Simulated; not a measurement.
# Tl2In2Se4, r2SCAN: a self-consistent calculation at fixed positions

Program: an electronic-structure code (development build), plane waves with its own PAW datasets. The cell is a known structure type with other elements put in, at an estimated volume. It was generated, and needn't be a real material.

## Input

Lengths are in Å, energies in eV and positions fractional. Keys for the starting density, mixing and convergence are left out.

```yaml
crystal:
  lattice:
    - [-4.020227, 4.020227, 3.398781]
    - [4.020227, -4.020227, 3.398781]
    - [4.020227, 4.020227, -3.398781]
  atoms:
    - { symbol: Tl, position: [0.25, 0.25, 0.0] }
    - { symbol: Tl, position: [0.75, 0.75, 0.0] }
    - { symbol: In, position: [0.75, 0.25, 0.5] }
    - { symbol: In, position: [0.25, 0.75, 0.5] }
    - { symbol: Se, position: [0.6813, 0.1813, 0.8626] }
    - { symbol: Se, position: [0.1813, 0.3187, 0.5] }
    - { symbol: Se, position: [0.3187, 0.8187, 0.1374] }
    - { symbol: Se, position: [0.8187, 0.6813, 0.5] }
kpoints:
  mp_grid: { grid: [4, 4, 3], shift: [0.5, 0.5, 0.5] }
magnetization:
  spin_polarized: false
scf:
  occupations: { method: cold, width: 0.0272 }
  lower_state_search: "off"
hamiltonian:
  pseudopotentials: { kind: paw }
  xc: r2scan
basis:
  ecutwfc: 500
```

## Result

- Free energy: -56058.5587 eV per cell, -7007.3198 eV per atom (its zero depends on the PAW datasets)
- Energy extrapolated to zero smearing: -56058.5587 eV per cell
- Valence electrons: 116
- k-points at the start of the run: 16
- Spin: not polarised

Electrons near each atom are the smooth valence density's integral over a sphere (radii in Å: Tl 1.40, In 1.40, Se 1.40). The spheres may overlap, only waves up to 11 Å⁻¹ are summed, and the values aren't ionic charges.

| Atom | Electrons |
|---|---|
| Tl 1 | 11.16 |
| Tl 2 | 11.16 |
| In 3 | 11.35 |
| In 4 | 11.35 |
| Se 5 | 14.99 |
| Se 6 | 14.99 |
| Se 7 | 14.99 |
| Se 8 | 14.99 |

Long-wave Fourier components of the smooth valence density, as its integral over the cell times exp(-iG·r), in electrons:

| h k l | d, Å | Re | Im |
|---|---|---|---|
| 0 0 1 | 5.686 | -10.3 | 0.00 |
| 1 -1 0 | 5.686 | -10.3 | 0.00 |
| 1 -1 1 | 4.020 | 3.12 | 0.00 |
| 1 -1 -1 | 4.020 | 3.12 | 0.00 |
| 1 1 -1 | 3.399 | 15.1 | 0.00 |
| 0 1 1 | 3.179 | 31.3 | 0.00 |
| 0 1 -2 | 3.179 | -31.3 | 0.00 |
| 1 0 1 | 3.179 | -31.3 | 0.00 |
| 1 0 -2 | 3.179 | 31.3 | 0.00 |
| 1 -2 0 | 3.179 | -31.3 | 0.00 |
| 2 -1 0 | 3.179 | 31.3 | 0.00 |
| 2 -1 -1 | 3.179 | -31.3 | 0.00 |
| 1 -2 1 | 3.179 | 31.3 | 0.00 |
| 0 2 -1 | 2.917 | -6.29 | 0.00 |

This state isn't known to be the ground state.
